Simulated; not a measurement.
# Mn2Cl4NiAgO2, r2SCAN: a self-consistent calculation at fixed positions

Program: an electronic-structure code (development build), plane waves with its own PAW datasets. The cell is a stack of two films. It was generated, and needn't be a real material.

## Input

Lengths are in Å, energies in eV and positions fractional. Keys for the starting density, mixing and convergence are left out.

```yaml
crystal:
  lattice:
    - [3.363912, -0.003503, -0.00205]
    - [1.674887, 6.794528, 0.004116]
    - [-0.005463, 0.006788, 8.952384]
  atoms:
    - { symbol: Mn, position: [0.172561, 0.822728, 0.179509] }
    - { symbol: Mn, position: [0.73826, 0.714645, 0.525573] }
    - { symbol: Cl, position: [0.802929, 0.528857, 0.260043] }
    - { symbol: Cl, position: [0.358866, 0.437687, 0.613806] }
    - { symbol: Cl, position: [0.520973, 0.080747, 0.084517] }
    - { symbol: Cl, position: [0.113578, 0.994398, 0.437963] }
    - { symbol: Ni, position: [0.371886, 0.807139, 0.867359] }
    - { symbol: Ag, position: [0.721032, 0.206185, 0.752889] }
    - { symbol: O, position: [0.815372, 0.951175, 0.873083] }
    - { symbol: O, position: [0.999602, 0.63048, 0.851809] }
kpoints:
  mp_grid: { grid: [6, 3, 2], shift: [0.0, 0.0, 0.5] }
magnetization:
  spin_polarized: false
scf:
  occupations: { method: cold, width: 0.0553 }
  lower_state_search: "off"
hamiltonian:
  pseudopotentials: { kind: paw }
  xc: r2scan
basis:
  ecutwfc: 500
```

## Result

- Free energy: -26720.9065 eV per cell, -2672.0907 eV per atom (its zero depends on the PAW datasets)
- Energy extrapolated to zero smearing: -26720.9079 eV per cell
- Valence electrons: 107
- k-points at the start of the run: 18
- Spin: not polarised

Electrons near each atom are the smooth valence density's integral over a sphere (radii in Å: Mn 1.40, Cl 1.28, Ni 1.38, Ag 1.40, O 0.95). The spheres may overlap, only waves up to 11 Å⁻¹ are summed, and the values aren't ionic charges.

| Atom | Electrons |
|---|---|
| Mn 1 | 13.80 |
| Mn 2 | 13.76 |
| Cl 3 | 6.12 |
| Cl 4 | 6.35 |
| Cl 5 | 6.14 |
| Cl 6 | 6.15 |
| Ni 7 | 17.70 |
| Ag 8 | 18.19 |
| O 9 | 5.60 |
| O 10 | 5.42 |

Long-wave Fourier components of the smooth valence density, as its integral over the cell times exp(-iG·r), in electrons:

| h k l | d, Å | Re | Im |
|---|---|---|---|
| 0 0 1 | 8.952 | 5.88 | 21.1 |
| 0 1 0 | 6.796 | 14.8 | 26.5 |
| 0 1 1 | 5.417 | 23.7 | 6.20 |
| 0 1 -1 | 5.409 | 4.09 | 3.81 |
| 0 0 2 | 4.476 | -13.0 | 7.67 |
| 0 1 2 | 3.741 | -10.8 | 20.4 |
| 0 1 -2 | 3.736 | 10.1 | 6.76 |
| 0 2 0 | 3.398 | -22.5 | 2.47 |
| 1 0 0 | 3.267 | -3.53 | 7.08 |
| 1 1 0 | 3.264 | 14.9 | -1.36 |
| 0 2 1 | 3.179 | 3.75 | -7.96 |
| 0 2 -1 | 3.175 | -7.72 | 24.6 |
| 1 0 -1 | 3.071 | 10.2 | -2.48 |
| 1 0 1 | 3.067 | -17.2 | -24.1 |

This state isn't known to be the ground state.
